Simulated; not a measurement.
# Ti2P2, PBE +U: a self-consistent calculation at fixed positions

Program: an electronic-structure code (development build), plane waves with its own PAW datasets. The cell is a known structure type with other elements put in, at an estimated volume. It was generated, and needn't be a real material.

## Input

Lengths are in Å, energies in eV and positions fractional. Keys for the starting density, mixing and convergence are left out.

```yaml
crystal:
  lattice:
    - [5.06925963, 2.53462981, 2.53462981]
    - [2.53462981, 5.06925963, 2.53462981]
    - [2.53462981, 2.53462981, 5.06925963]
  atoms:
    - { symbol: Ti, position: [0.0, 0.0, 0.0], spin: 1.0 }
    - { symbol: Ti, position: [0.5, 0.5, 0.5], spin: -1.0 }
    - { symbol: P, position: [0.25, 0.25, 0.25] }
    - { symbol: P, position: [0.75, 0.75, 0.75] }
kpoints:
  mp_grid: { grid: [6, 6, 6], shift: [0.0, 0.0, 0.0] }
magnetization:
  spin_polarized: true
scf:
  occupations: { method: fermi_dirac }
hamiltonian:
  pseudopotentials: { kind: paw }
  xc: pbe
  hubbard:
    projectors: all-electron-ortho-atomic
    sites: [{ species: Ti, l: d, u_eff: 6.43 }]
basis:
  ecutwfc: 420
```

## Result

- Free energy: -6504.6534 eV per cell, -1626.1634 eV per atom (its zero depends on the PAW datasets)
- Energy extrapolated to zero smearing: -6504.6506 eV per cell
- Valence electrons: 34
- k-points at the start of the run: 112 (the crystal's symmetry wasn't imposed)
- Spin: collinear
- Total spin moment of the cell: about 0.0 μB

Electrons near each atom are the smooth valence density's integral over a sphere (radii in Å: Ti 1.40, P 1.39). The spheres may overlap, only waves up to 11 Å⁻¹ are summed, and the values aren't ionic charges. The spin moments are the program's own, from other spheres that don't overlap.

| Atom | Electrons | Spin moment, μB |
|---|---|---|
| Ti 1 | 10.88 | 0.95 |
| Ti 2 | 10.88 | -0.98 |
| P 3 | 4.94 | 0.01 |
| P 4 | 4.94 | 0.01 |

Long-wave Fourier components of the smooth valence density, as the integral over the cell of the density times exp(-iG·r), in electrons:

| h k l | d, Å | Re | Im |
|---|---|---|---|
| 0 0 1 | 3.057 | 0.06 | 0.00 |
| 0 1 0 | 3.057 | 0.07 | 0.00 |
| 1 0 0 | 3.057 | 0.07 | 0.00 |
| 1 0 1 | 2.927 | 10.6 | 0.00 |
| 0 1 1 | 2.927 | 10.6 | 0.00 |
| 1 1 0 | 2.927 | 10.7 | 0.00 |
| 2 2 2 | 2.927 | 10.6 | 0.00 |
| 2 1 1 | 2.535 | 14.9 | 0.00 |
| 1 1 2 | 2.535 | 14.8 | 0.00 |
| 1 2 1 | 2.535 | 14.9 | 0.00 |
| 2 1 2 | 2.326 | -0.03 | 0.00 |
| 2 2 1 | 2.326 | -0.19 | 0.00 |
| 1 2 2 | 2.326 | -0.03 | 0.00 |
| 3 2 2 | 1.951 | -0.17 | 0.00 |

This state isn't known to be the ground state.
